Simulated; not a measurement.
# B8Mo2Th2, r2SCAN: a self-consistent calculation at fixed positions

Program: an electronic-structure code (development build), plane waves with its own PAW datasets. The cell matches entry 1511487 of the Crystallography Open Database, at 0.979 times its volume per atom.

## Input

Lengths are in Å, energies in eV and positions fractional. Keys for the starting density, mixing and convergence are left out.

```yaml
crystal:
  lattice:
    - [3.713883, 4.794638, 0.0]
    - [3.713883, -4.794638, 0.0]
    - [0.0, 0.0, -3.744166]
  atoms:
    - { symbol: B, position: [0.379, 0.379, 0.5] }
    - { symbol: B, position: [0.621, 0.621, 0.5] }
    - { symbol: Mo, position: [0.1708, 0.1708, 0.0] }
    - { symbol: Mo, position: [0.8292, 0.8292, 0.0] }
    - { symbol: B, position: [0.093, 0.907, 0.5] }
    - { symbol: B, position: [0.907, 0.093, 0.5] }
    - { symbol: B, position: [0.389, 0.079, 0.5] }
    - { symbol: B, position: [0.611, 0.921, 0.5] }
    - { symbol: B, position: [0.079, 0.389, 0.5] }
    - { symbol: B, position: [0.921, 0.611, 0.5] }
    - { symbol: Th, position: [0.3021, 0.6979, 0.0] }
    - { symbol: Th, position: [0.6979, 0.3021, 0.0] }
kpoints:
  mp_grid: { grid: [3, 3, 5], shift: [0.0, 0.0, 0.0] }
magnetization:
  spin_polarized: false
scf:
  occupations: { method: fermi_dirac }
  lower_state_search: "off"
hamiltonian:
  pseudopotentials: { kind: paw }
  xc: r2scan
basis:
  ecutwfc: 500
```

## Result

- Free energy: -37683.5438 eV per cell, -3140.2953 eV per atom (its zero depends on the PAW datasets)
- Energy extrapolated to zero smearing: -37683.4735 eV per cell
- Valence electrons: 76
- k-points at the start of the run: 12
- Spin: not polarised

Electrons near each atom are the smooth valence density's integral over a sphere (radii in Å: B 1.15, Mo 1.40, Th 1.40). The spheres may overlap, only waves up to 11 Å⁻¹ are summed, and the values aren't ionic charges.

| Atom | Electrons |
|---|---|
| B 1 | 3.22 |
| B 2 | 3.22 |
| Mo 3 | 13.04 |
| Mo 4 | 13.04 |
| B 5 | 3.30 |
| B 6 | 3.30 |
| B 7 | 3.17 |
| B 8 | 3.17 |
| B 9 | 3.17 |
| B 10 | 3.17 |
| Th 11 | 8.75 |
| Th 12 | 8.75 |

Long-wave Fourier components of the smooth valence density, as its integral over the cell times exp(-iG·r), in electrons:

| h k l | d, Å | Re | Im |
|---|---|---|---|
| 0 1 0 | 5.872 | 6.76 | 0.00 |
| 1 0 0 | 5.872 | 6.76 | 0.00 |
| 1 -1 0 | 4.795 | 12.8 | 0.00 |
| 0 0 1 | 3.744 | 15.3 | 0.00 |
| 1 1 0 | 3.714 | -2.40 | 0.00 |
| 0 1 1 | 3.157 | 4.39 | 0.00 |
| 0 1 -1 | 3.157 | 4.39 | 0.00 |
| 1 0 1 | 3.157 | 4.39 | 0.00 |
| 1 0 -1 | 3.157 | 4.39 | 0.00 |
| 1 -1 1 | 2.951 | 7.53 | 0.00 |
| 1 -1 -1 | 2.951 | 7.53 | 0.00 |
| 1 -2 0 | 2.936 | 10.1 | 0.00 |
| 2 -1 0 | 2.936 | 10.1 | 0.00 |
| 0 2 0 | 2.936 | -10.7 | 0.00 |

This state isn't known to be the ground state.
